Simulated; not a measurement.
# As4P6N2Cr6, PBE: a self-consistent calculation at fixed positions

Program: an electronic-structure code (development build), plane waves with its own PAW datasets. The cell is a stack of two films. It was generated, and needn't be a real material.

## Input

Lengths are in Å, energies in eV and positions fractional. Keys for the starting density, mixing and convergence are left out.

```yaml
crystal:
  lattice:
    - [5.724824, -0.00755, 0.002807]
    - [2.781297, -4.881246, -0.00594]
    - [0.005502, 0.016703, 11.222826]
  atoms:
    - { symbol: As, position: [0.812834, 0.682662, 0.3141] }
    - { symbol: As, position: [0.464879, 0.39848, 0.207288] }
    - { symbol: P, position: [0.795308, 0.051551, 0.127853] }
    - { symbol: P, position: [0.159839, 0.374003, 0.129147] }
    - { symbol: P, position: [0.493283, 0.684535, 0.123697] }
    - { symbol: P, position: [0.516221, 0.010478, 0.388691] }
    - { symbol: P, position: [0.132524, 0.687228, 0.404185] }
    - { symbol: P, position: [0.801256, 0.382566, 0.406347] }
    - { symbol: "N", position: [0.028584, 0.162538, 0.886051] }
    - { symbol: "N", position: [0.366783, 0.48434, 0.675167] }
    - { symbol: As, position: [0.721299, 0.837451, 0.794209] }
    - { symbol: As, position: [0.015971, 0.165253, 0.602492] }
    - { symbol: Cr, position: [0.167788, 0.772665, 0.814545] }
    - { symbol: Cr, position: [0.259909, 0.236103, 0.763906] }
    - { symbol: Cr, position: [0.962047, 0.534269, 0.961261] }
    - { symbol: Cr, position: [0.491086, 0.764828, 0.621349] }
    - { symbol: Cr, position: [0.724341, 0.310734, 0.785685] }
    - { symbol: Cr, position: [0.006418, 0.685131, 0.578597] }
kpoints:
  mp_grid: { grid: [4, 4, 2], shift: [0.5, 0.0, 0.0] }
magnetization:
  spin_polarized: false
scf:
  occupations: { method: fermi_dirac }
  lower_state_search: "off"
hamiltonian:
  pseudopotentials: { kind: paw }
  xc: pbe
basis:
  ecutwfc: 420
```

## Result

- Free energy: -44978.2954 eV per cell, -2498.7942 eV per atom (its zero depends on the PAW datasets)
- Energy extrapolated to zero smearing: -44977.9608 eV per cell
- Valence electrons: 184
- k-points at the start of the run: 16
- Spin: not polarised

Electrons near each atom are the smooth valence density's integral over a sphere (radii in Å: As 1.40, P 1.39, N 1.02, Cr 1.40). The spheres may overlap, only waves up to 11 Å⁻¹ are summed, and the values aren't ionic charges.

| Atom | Electrons |
|---|---|
| As 1 | 15.17 |
| As 2 | 15.14 |
| P 3 | 4.34 |
| P 4 | 4.89 |
| P 5 | 4.74 |
| P 6 | 4.67 |
| P 7 | 4.87 |
| P 8 | 4.68 |
| N 9 | 4.80 |
| N 10 | 4.78 |
| As 11 | 14.30 |
| As 12 | 14.15 |
| Cr 13 | 13.41 |
| Cr 14 | 13.58 |
| Cr 15 | 13.44 |
| Cr 16 | 13.26 |
| Cr 17 | 13.57 |
| Cr 18 | 13.51 |

Long-wave Fourier components of the smooth valence density, as its integral over the cell times exp(-iG·r), in electrons:

| h k l | d, Å | Re | Im |
|---|---|---|---|
| 0 0 1 | 11.223 | -8.50 | 42.8 |
| 0 0 2 | 5.611 | -40.0 | -3.13 |
| 1 0 0 | 4.970 | 18.3 | 8.54 |
| 1 1 0 | 4.904 | -13.0 | 3.14 |
| 0 1 0 | 4.878 | -21.9 | 14.0 |
| 1 0 1 | 4.548 | 9.57 | 16.6 |
| 1 0 -1 | 4.541 | -11.3 | -15.7 |
| 1 1 -1 | 4.495 | -14.5 | 4.20 |
| 1 1 1 | 4.493 | 11.5 | 11.2 |
| 0 1 -1 | 4.478 | -8.10 | -28.4 |
| 0 1 1 | 4.468 | -7.90 | 4.03 |
| 0 0 3 | 3.741 | -8.73 | 8.38 |
| 1 0 2 | 3.725 | 10.6 | 8.75 |
| 1 0 -2 | 3.716 | 42.7 | -16.4 |

This state isn't known to be the ground state.
